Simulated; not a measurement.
# Ba2Si2In8, PBE: a self-consistent calculation at fixed positions

Program: an electronic-structure code (development build), plane waves with its own PAW datasets. The cell is a known structure type with other elements put in, then strained and with its atoms displaced. It was generated, and needn't be a real material.

## Input

Lengths are in Å, energies in eV and positions fractional. Keys for the starting density, mixing and convergence are left out.

```yaml
crystal:
  lattice:
    - [8.797295, 0.050039, 0.018998]
    - [0.025453, 4.509002, -0.0057]
    - [0.017381, -0.010252, 8.07955]
  atoms:
    - { symbol: Ba, position: [0.259418, 0.939896, 0.646364] }
    - { symbol: Ba, position: [0.728605, 0.028103, 0.379202] }
    - { symbol: Si, position: [0.25926, 0.009575, 0.228551] }
    - { symbol: Si, position: [0.754354, 0.995323, 0.802683] }
    - { symbol: In, position: [0.047921, 0.466288, 0.295072] }
    - { symbol: In, position: [0.434156, 0.514852, 0.299404] }
    - { symbol: In, position: [0.558078, 0.511889, 0.698505] }
    - { symbol: In, position: [0.933914, 0.552378, 0.686381] }
    - { symbol: In, position: [0.248798, 0.510718, 0.950243] }
    - { symbol: In, position: [0.763065, 0.480324, 0.037899] }
    - { symbol: In, position: [0.009865, 0.967448, 0.005005] }
    - { symbol: In, position: [0.479806, 0.069064, 0.00795] }
kpoints:
  mp_grid: { grid: [2, 4, 3], shift: [0.0, 0.0, 0.5] }
magnetization:
  spin_polarized: false
scf:
  occupations: { method: fermi_dirac }
  lower_state_search: "off"
hamiltonian:
  pseudopotentials: { kind: paw }
  xc: pbe
basis:
  ecutwfc: 420
```

## Result

- Free energy: -57953.7085 eV per cell, -4829.4757 eV per atom (its zero depends on the PAW datasets)
- Energy extrapolated to zero smearing: -57953.5799 eV per cell
- Valence electrons: 132
- k-points at the start of the run: 14
- Spin: not polarised

Electrons near each atom are the smooth valence density's integral over a sphere (radii in Å: Ba 1.40, Si 1.40, In 1.40). The spheres may overlap, only waves up to 11 Å⁻¹ are summed, and the values aren't ionic charges.

| Atom | Electrons |
|---|---|
| Ba 1 | 7.43 |
| Ba 2 | 7.40 |
| Si 3 | 3.18 |
| Si 4 | 3.13 |
| In 5 | 11.43 |
| In 6 | 11.49 |
| In 7 | 11.45 |
| In 8 | 11.46 |
| In 9 | 11.52 |
| In 10 | 11.47 |
| In 11 | 11.50 |
| In 12 | 11.53 |

Long-wave Fourier components of the smooth valence density, as its integral over the cell times exp(-iG·r), in electrons:

| h k l | d, Å | Re | Im |
|---|---|---|---|
| 1 0 0 | 8.797 | -0.38 | -1.63 |
| 0 0 1 | 8.079 | 21.6 | 0.14 |
| 1 0 1 | 5.963 | -2.73 | -3.26 |
| 1 0 -1 | 5.938 | 5.73 | -2.51 |
| 0 1 0 | 4.509 | -24.1 | 1.16 |
| 2 0 0 | 4.398 | 12.8 | 4.60 |
| 0 0 2 | 4.040 | 0.33 | -1.32 |
| 1 1 0 | 4.031 | 1.64 | 3.36 |
| 1 -1 0 | 3.994 | -3.07 | -6.91 |
| 0 1 -1 | 3.942 | 13.2 | -3.62 |
| 0 1 1 | 3.933 | -1.54 | -4.56 |
| 2 0 1 | 3.870 | -2.32 | -1.11 |
| 2 0 -1 | 3.856 | -2.74 | 4.77 |
| 1 0 2 | 3.677 | 7.83 | -0.39 |

This state isn't known to be the ground state.
